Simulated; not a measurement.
# YOs2B2, a composed functional: a self-consistent calculation at fixed positions

Program: an electronic-structure code (development build), plane waves with its own PAW datasets. The cell is a known structure type with other elements put in, then strained and with its atoms displaced. It was generated, and needn't be a real material.

## Input

Lengths are in Å, energies in eV and positions fractional. Keys for the starting density, mixing and convergence are left out.

```yaml
crystal:
  lattice:
    - [-0.051437, 3.650743, -0.036364]
    - [3.673092, -0.051437, -0.035551]
    - [1.852482, 1.842261, -4.509973]
  atoms:
    - { symbol: "Y", position: [0.961329, 0.965146, 0.026285] }
    - { symbol: Os, position: [0.757399, 0.238431, 0.498755] }
    - { symbol: Os, position: [0.274149, 0.765647, 0.474882] }
    - { symbol: B, position: [0.385577, 0.413785, 0.214133] }
    - { symbol: B, position: [0.589849, 0.61938, 0.76119] }
kpoints:
  mp_grid: { grid: [5, 5, 4], shift: [0.5, 0.5, 0.5] }
magnetization:
  spin_polarized: false
scf:
  occupations: { method: methfessel_paxton, width: 0.0203 }
  lower_state_search: "off"
hamiltonian:
  pseudopotentials: { kind: paw }
  xc:
    exchange: { pbe: { weight: 1.0, kappa: 0.964, mu: 0.2048 } }
    correlation: pbesol
basis:
  ecutwfc: 420
```

## Result

- Free energy: -26923.9062 eV per cell, -5384.7812 eV per atom (its zero depends on the PAW datasets)
- Energy extrapolated to zero smearing: -26923.9061 eV per cell
- Valence electrons: 49
- k-points at the start of the run: 50
- Spin: not polarised

Electrons near each atom are the smooth valence density's integral over a sphere (radii in Å: Y 1.40, Os 1.40, B 1.15). The spheres may overlap, only waves up to 11 Å⁻¹ are summed, and the values aren't ionic charges.

| Atom | Electrons |
|---|---|
| Y 1 | 9.37 |
| Os 2 | 15.59 |
| Os 3 | 15.63 |
| B 4 | 3.26 |
| B 5 | 3.19 |

Long-wave Fourier components of the smooth valence density, as its integral over the cell times exp(-iG·r), in electrons:

| h k l | d, Å | Re | Im |
|---|---|---|---|
| 0 0 1 | 4.473 | -16.2 | -3.28 |
| 0 1 1 | 3.420 | 3.54 | 0.39 |
| 1 0 1 | 3.403 | 3.27 | 0.12 |
| 0 1 0 | 3.374 | 5.03 | 1.59 |
| 1 0 0 | 3.356 | 2.12 | 1.37 |
| 1 -1 0 | 2.626 | -8.86 | 1.92 |
| 1 1 1 | 2.552 | -8.84 | 1.82 |
| 0 1 2 | 2.337 | 3.91 | -0.48 |
| 1 0 2 | 2.332 | 6.00 | 0.01 |
| 0 1 -1 | 2.293 | 2.06 | 1.38 |
| 1 0 -1 | 2.287 | 5.69 | 1.11 |
| 1 -1 1 | 2.265 | 16.3 | -0.50 |
| 1 -1 -1 | 2.264 | 16.2 | -1.47 |
| 1 1 2 | 2.243 | 16.0 | 1.14 |

This state isn't known to be the ground state.
